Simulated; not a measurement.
# Ir2CB2Ce, a composed functional: a self-consistent calculation at fixed positions

Program: an electronic-structure code (development build), plane waves with its own PAW datasets. The cell is strained, with displaced atoms. It was generated, and needn't be a real material.

## Input

Lengths are in Å, energies in eV and positions fractional. Keys for the starting density, mixing and convergence are left out.

```yaml
crystal:
  lattice:
    - [0.032962, 3.840681, -0.008173]
    - [3.724008, 0.032962, 0.105326]
    - [1.736777, 1.947817, -5.141252]
  atoms:
    - { symbol: Ir, position: [0.754276, 0.269409, 0.473206] }
    - { symbol: Ir, position: [0.251657, 0.788257, 0.513706] }
    - { symbol: C, position: [0.983893, 0.975414, 0.025932] }
    - { symbol: B, position: [0.173871, 0.154707, 0.693559] }
    - { symbol: B, position: [0.852138, 0.884527, 0.284023] }
    - { symbol: Ce, position: [0.503743, 0.481698, 0.044259] }
kpoints:
  mp_grid: { grid: [5, 5, 4], shift: [0.0, 0.5, 0.5] }
magnetization:
  spin_polarized: false
scf:
  occupations: { method: fermi_dirac, width: 0.1217 }
  lower_state_search: "off"
hamiltonian:
  pseudopotentials: { kind: paw }
  xc: { exchange: { rpw86: 0.51, pbe: 0.49 }, correlation: vwn5 }
basis:
  ecutwfc: 420
```

## Result

- Free energy: -31382.9444 eV per cell, -5230.4907 eV per atom (its zero depends on the PAW datasets)
- Energy extrapolated to zero smearing: -31382.8434 eV per cell
- Valence electrons: 56
- k-points at the start of the run: 50
- Spin: not polarised

Electrons near each atom are the smooth valence density's integral over a sphere (radii in Å: Ir 1.40, C 1.06, B 1.15, Ce 1.40). The spheres may overlap, only waves up to 11 Å⁻¹ are summed, and the values aren't ionic charges.

| Atom | Electrons |
|---|---|
| Ir 1 | 16.62 |
| Ir 2 | 16.62 |
| C 3 | 4.30 |
| B 4 | 3.51 |
| B 5 | 4.13 |
| Ce 6 | 9.47 |

Long-wave Fourier components of the smooth valence density, as its integral over the cell times exp(-iG·r), in electrons:

| h k l | d, Å | Re | Im |
|---|---|---|---|
| 0 0 1 | 5.184 | -17.7 | -4.16 |
| 1 0 1 | 3.607 | 2.33 | 1.66 |
| 1 0 0 | 3.595 | -1.04 | 0.32 |
| 0 1 0 | 3.564 | 0.63 | -0.76 |
| 0 1 1 | 3.441 | -5.17 | 1.37 |
| 1 1 1 | 2.696 | -9.04 | 1.96 |
| 1 -1 0 | 2.648 | -9.15 | -3.39 |
| 0 1 -1 | 2.605 | -2.07 | -0.45 |
| 0 0 2 | 2.592 | 19.4 | -1.47 |
| 1 0 2 | 2.575 | -6.90 | 0.96 |
| 1 0 -1 | 2.562 | -5.58 | 0.20 |
| 0 1 2 | 2.464 | 2.20 | 0.40 |
| 1 1 0 | 2.428 | 19.6 | -2.17 |
| 1 -1 1 | 2.401 | 19.3 | 1.49 |

This state isn't known to be the ground state.
